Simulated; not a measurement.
# GaNb4S8, PBE: a self-consistent calculation at fixed positions

Program: an electronic-structure code (development build), plane waves with its own PAW datasets. The cell is strained, with displaced atoms. It was generated, and needn't be a real material.

## Input

Lengths are in Å, energies in eV and positions fractional. Keys for the starting density, mixing and convergence are left out.

```yaml
crystal:
  lattice:
    - [-0.078688, 4.899276, 4.837656]
    - [5.06724, -0.194975, 4.953943]
    - [5.058119, 5.006442, -0.185855]
  atoms:
    - { symbol: Ga, position: [0.02497, 0.009608, 0.972321] }
    - { symbol: Nb, position: [0.597998, 0.609723, 0.604391] }
    - { symbol: Nb, position: [0.198674, 0.625544, 0.585457] }
    - { symbol: Nb, position: [0.63409, 0.586171, 0.192121] }
    - { symbol: Nb, position: [0.61364, 0.222279, 0.560628] }
    - { symbol: S, position: [0.369788, 0.369963, 0.366163] }
    - { symbol: S, position: [0.904974, 0.331525, 0.349629] }
    - { symbol: S, position: [0.424069, 0.342266, 0.875323] }
    - { symbol: S, position: [0.365228, 0.875387, 0.370734] }
    - { symbol: S, position: [0.845215, 0.850862, 0.882578] }
    - { symbol: S, position: [0.372812, 0.861212, 0.874271] }
    - { symbol: S, position: [0.837531, 0.890781, 0.402104] }
    - { symbol: S, position: [0.903032, 0.370381, 0.846749] }
kpoints:
  mp_grid: { grid: [3, 3, 3], shift: [0.0, 0.0, 0.0] }
magnetization:
  spin_polarized: false
scf:
  occupations: { method: fermi_dirac }
  lower_state_search: "off"
hamiltonian:
  pseudopotentials: { kind: paw }
  xc: pbe
basis:
  ecutwfc: 420
```

## Result

- Free energy: -29217.8845 eV per cell, -2247.5296 eV per atom (its zero depends on the PAW datasets)
- Energy extrapolated to zero smearing: -29217.8000 eV per cell
- Valence electrons: 113
- k-points at the start of the run: 14
- Spin: not polarised

Electrons near each atom are the smooth valence density's integral over a sphere (radii in Å: Ga 1.40, Nb 1.40, S 1.32). The spheres may overlap, only waves up to 11 Å⁻¹ are summed, and the values aren't ionic charges.

| Atom | Electrons |
|---|---|
| Ga 1 | 12.50 |
| Nb 2 | 11.55 |
| Nb 3 | 11.63 |
| Nb 4 | 11.68 |
| Nb 5 | 12.03 |
| S 6 | 5.59 |
| S 7 | 5.83 |
| S 8 | 5.55 |
| S 9 | 5.79 |
| S 10 | 5.38 |
| S 11 | 5.53 |
| S 12 | 5.36 |
| S 13 | 5.44 |

Long-wave Fourier components of the smooth valence density, as the integral over the cell of the density times exp(-iG·r), in electrons:

| h k l | d, Å | Re | Im |
|---|---|---|---|
| 0 1 0 | 5.950 | -10.2 | 7.44 |
| 0 0 1 | 5.937 | -12.7 | 8.19 |
| 1 0 0 | 5.766 | -10.1 | 9.85 |
| 1 1 1 | 5.648 | -11.6 | -9.41 |
| 0 1 1 | 5.101 | 17.3 | 1.35 |
| 1 0 1 | 5.043 | 23.0 | 0.48 |
| 1 1 0 | 4.982 | 23.5 | -4.52 |
| 0 1 -1 | 3.656 | 15.0 | -1.82 |
| 1 -1 0 | 3.619 | 11.8 | -2.46 |
| 1 0 -1 | 3.590 | 11.7 | -2.72 |
| 1 1 2 | 3.554 | 12.1 | 6.98 |
| 1 2 1 | 3.538 | 12.4 | -1.29 |
| 2 1 1 | 3.442 | 12.2 | -7.21 |
| 1 -1 1 | 3.104 | 15.3 | -8.19 |

This state isn't known to be the ground state.
